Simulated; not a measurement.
# Ni2S2Tl, PBE: a self-consistent calculation at fixed positions

Program: an electronic-structure code (development build), plane waves with its own PAW datasets. The cell is strained, with displaced atoms. It was generated, and needn't be a real material.

## Input

Lengths are in Å, energies in eV and positions fractional. Keys for the starting density, mixing and convergence are left out.

```yaml
crystal:
  lattice:
    - [-0.000829, 3.841822, 0.000389]
    - [3.840751, -0.000829, 0.000193]
    - [1.919636, 1.91984, -6.469648]
  atoms:
    - { symbol: Ni, position: [0.784442, 0.22757, 0.488724] }
    - { symbol: Ni, position: [0.265546, 0.741228, 0.536024] }
    - { symbol: S, position: [0.471606, 0.367138, 0.29905] }
    - { symbol: S, position: [0.687314, 0.67289, 0.673013] }
    - { symbol: Tl, position: [0.917252, 0.043289, 0.976628] }
kpoints:
  mp_grid: { grid: [5, 5, 3], shift: [0.0, 0.0, 0.0] }
magnetization:
  spin_polarized: false
scf:
  occupations: { method: fermi_dirac }
  lower_state_search: "off"
hamiltonian:
  pseudopotentials: { kind: paw }
  xc: pbe
basis:
  ecutwfc: 420
```

## Result

- Free energy: -24928.6785 eV per cell, -4985.7357 eV per atom (its zero depends on the PAW datasets)
- Energy extrapolated to zero smearing: -24928.5985 eV per cell
- Valence electrons: 61
- k-points at the start of the run: 38
- Spin: not polarised

Electrons near each atom are the smooth valence density's integral over a sphere (radii in Å: Ni 1.38, S 1.32, Tl 1.40). The spheres may overlap, only waves up to 11 Å⁻¹ are summed, and the values aren't ionic charges.

| Atom | Electrons |
|---|---|
| Ni 1 | 18.15 |
| Ni 2 | 18.01 |
| S 3 | 5.53 |
| S 4 | 5.72 |
| Tl 5 | 11.17 |

Long-wave Fourier components of the smooth valence density, as its integral over the cell times exp(-iG·r), in electrons:

| h k l | d, Å | Re | Im |
|---|---|---|---|
| 0 0 1 | 6.470 | -26.0 | 3.84 |
| 1 0 0 | 3.683 | 4.20 | 6.40 |
| 1 0 1 | 3.683 | 7.38 | 5.29 |
| 0 1 0 | 3.682 | 5.34 | -1.62 |
| 0 1 1 | 3.682 | -1.10 | -1.00 |
| 0 0 2 | 3.235 | 29.6 | -2.74 |
| 1 0 -1 | 2.869 | 4.14 | 0.49 |
| 1 0 2 | 2.869 | 3.00 | 5.20 |
| 0 1 -1 | 2.869 | 13.3 | -3.17 |
| 0 1 2 | 2.868 | 20.1 | -0.13 |
| 1 -1 0 | 2.717 | -16.7 | 9.35 |
| 1 1 1 | 2.716 | -16.2 | 3.73 |
| 1 -1 -1 | 2.505 | 27.6 | -0.70 |
| 1 -1 1 | 2.505 | 24.4 | -2.90 |

This state isn't known to be the ground state.
